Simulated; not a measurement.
# BaTe, PBE: a self-consistent calculation at fixed positions

Program: an electronic-structure code (development build), plane waves with its own PAW datasets. The cell is strained, with displaced atoms. It was generated, and needn't be a real material.

## Input

Lengths are in Å, energies in eV and positions fractional. Keys for the starting density, mixing and convergence are left out.

```yaml
crystal:
  lattice:
    - [0.064134, 3.696053, 3.752294]
    - [3.306873, 0.162805, 3.653622]
    - [3.356781, 3.64729, 0.112896]
  atoms:
    - { symbol: Ba, position: [0.99882, 0.998379, 0.006444] }
    - { symbol: Te, position: [0.511395, 0.48769, 0.527379] }
kpoints:
  mp_grid: { grid: [5, 5, 5], shift: [0.5, 0.5, 0.0] }
magnetization:
  spin_polarized: false
scf:
  occupations: { method: gaussian, width: 0.019 }
  lower_state_search: "off"
hamiltonian:
  pseudopotentials: { kind: paw }
  xc: pbe
basis:
  ecutwfc: 420
```

## Result

- Free energy: -12932.9988 eV per cell, -6466.4994 eV per atom (its zero depends on the PAW datasets)
- Energy extrapolated to zero smearing: -12932.9988 eV per cell
- Valence electrons: 26
- k-points at the start of the run: 63
- Spin: not polarised

Electrons near each atom are the smooth valence density's integral over a sphere (radii in Å: Ba 1.40, Te 1.40). The spheres may overlap, only waves up to 11 Å⁻¹ are summed, and the values aren't ionic charges.

| Atom | Electrons |
|---|---|
| Ba 1 | 7.35 |
| Te 2 | 14.21 |

Long-wave Fourier components of the smooth valence density, as its integral over the cell times exp(-iG·r), in electrons:

| h k l | d, Å | Re | Im |
|---|---|---|---|
| 1 1 1 | 4.168 | -6.45 | 1.87 |
| 1 0 0 | 4.064 | -6.53 | 0.89 |
| 0 0 1 | 4.008 | -6.36 | 1.80 |
| 0 1 0 | 3.928 | -6.46 | -0.84 |
| 1 1 0 | 3.642 | 15.7 | 0.14 |
| 1 0 1 | 3.584 | 15.1 | -2.79 |
| 0 1 1 | 3.298 | 14.1 | -1.09 |
| 2 1 1 | 2.632 | 10.6 | -1.99 |
| 0 1 -1 | 2.483 | 9.77 | 2.03 |
| 1 1 2 | 2.468 | 9.42 | -2.68 |
| 1 2 1 | 2.448 | 9.72 | -0.71 |
| 1 0 -1 | 2.442 | 9.67 | 0.86 |
| 1 -1 0 | 2.388 | 9.30 | -1.09 |
| 2 2 1 | 2.216 | -5.07 | 1.08 |

This state isn't known to be the ground state.
